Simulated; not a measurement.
# Zn2Sc4Se8, a composed functional: a self-consistent calculation at fixed positions

Program: an electronic-structure code (development build), plane waves with its own PAW datasets. The cell is a known structure type with other elements put in, then strained and with its atoms displaced. It was generated, and needn't be a real material.

## Input

Lengths are in Å, energies in eV and positions fractional. Keys for the starting density, mixing and convergence are left out.

```yaml
crystal:
  lattice:
    - [-0.097388, 5.240814, 5.314289]
    - [5.469301, -0.243246, 5.460146]
    - [5.157852, 5.075223, 0.068203]
  atoms:
    - { symbol: Zn, position: [0.11707, 0.135672, 0.127622] }
    - { symbol: Zn, position: [0.882601, 0.873447, 0.890697] }
    - { symbol: Sc, position: [0.511604, 0.502531, 0.495174] }
    - { symbol: Sc, position: [0.005527, 0.506636, 0.490404] }
    - { symbol: Sc, position: [0.508087, 0.486223, 0.002288] }
    - { symbol: Sc, position: [0.518518, 0.988926, 0.492019] }
    - { symbol: Se, position: [0.252071, 0.243497, 0.284513] }
    - { symbol: Se, position: [0.265868, 0.739183, 0.736923] }
    - { symbol: Se, position: [0.260721, 0.250441, 0.724768] }
    - { symbol: Se, position: [0.736381, 0.270577, 0.745808] }
    - { symbol: Se, position: [0.713064, 0.277165, 0.250228] }
    - { symbol: Se, position: [0.737049, 0.731321, 0.745616] }
    - { symbol: Se, position: [0.25171, 0.721456, 0.272314] }
    - { symbol: Se, position: [0.730507, 0.744352, 0.282] }
kpoints:
  mp_grid: { grid: [3, 3, 3], shift: [0.0, 0.5, 0.0] }
magnetization:
  spin_polarized: false
scf:
  occupations: { method: fermi_dirac }
  lower_state_search: "off"
hamiltonian:
  pseudopotentials: { kind: paw }
  xc: { exchange: slater, correlation: lda }
basis:
  ecutwfc: 420
```

## Result

- Free energy: -57932.8700 eV per cell, -4138.0621 eV per atom (its zero depends on the PAW datasets)
- Energy extrapolated to zero smearing: -57932.8568 eV per cell
- Valence electrons: 196
- k-points at the start of the run: 14
- Spin: not polarised

Electrons near each atom are the smooth valence density's integral over a sphere (radii in Å: Zn 1.40, Sc 1.40, Se 1.40). The spheres may overlap, only waves up to 11 Å⁻¹ are summed, and the values aren't ionic charges.

| Atom | Electrons |
|---|---|
| Zn 1 | 11.25 |
| Zn 2 | 11.30 |
| Sc 3 | 9.93 |
| Sc 4 | 9.87 |
| Sc 5 | 9.89 |
| Sc 6 | 9.86 |
| Se 7 | 15.24 |
| Se 8 | 15.18 |
| Se 9 | 15.20 |
| Se 10 | 15.23 |
| Se 11 | 15.30 |
| Se 12 | 15.24 |
| Se 13 | 15.21 |
| Se 14 | 15.35 |

Long-wave Fourier components of the smooth valence density, as its integral over the cell times exp(-iG·r), in electrons:

| h k l | d, Å | Re | Im |
|---|---|---|---|
| 0 1 0 | 6.424 | -13.7 | -0.09 |
| 1 0 0 | 6.197 | -12.9 | 1.35 |
| 1 1 1 | 6.044 | 12.8 | 1.96 |
| 0 0 1 | 5.944 | -14.9 | -1.72 |
| 1 1 0 | 5.350 | 0.46 | -1.62 |
| 0 1 1 | 5.347 | 0.43 | -1.72 |
| 1 0 1 | 5.268 | 2.04 | 4.61 |
| 1 -1 0 | 3.905 | 20.4 | -3.57 |
| 1 2 1 | 3.858 | -19.7 | 3.85 |
| 0 1 -1 | 3.777 | 19.2 | -2.39 |
| 2 1 1 | 3.731 | -19.6 | 3.18 |
| 1 0 -1 | 3.710 | 19.4 | 3.75 |
| 1 1 2 | 3.617 | -19.9 | -1.06 |
| 0 2 1 | 3.332 | -17.4 | 1.45 |

This state isn't known to be the ground state.
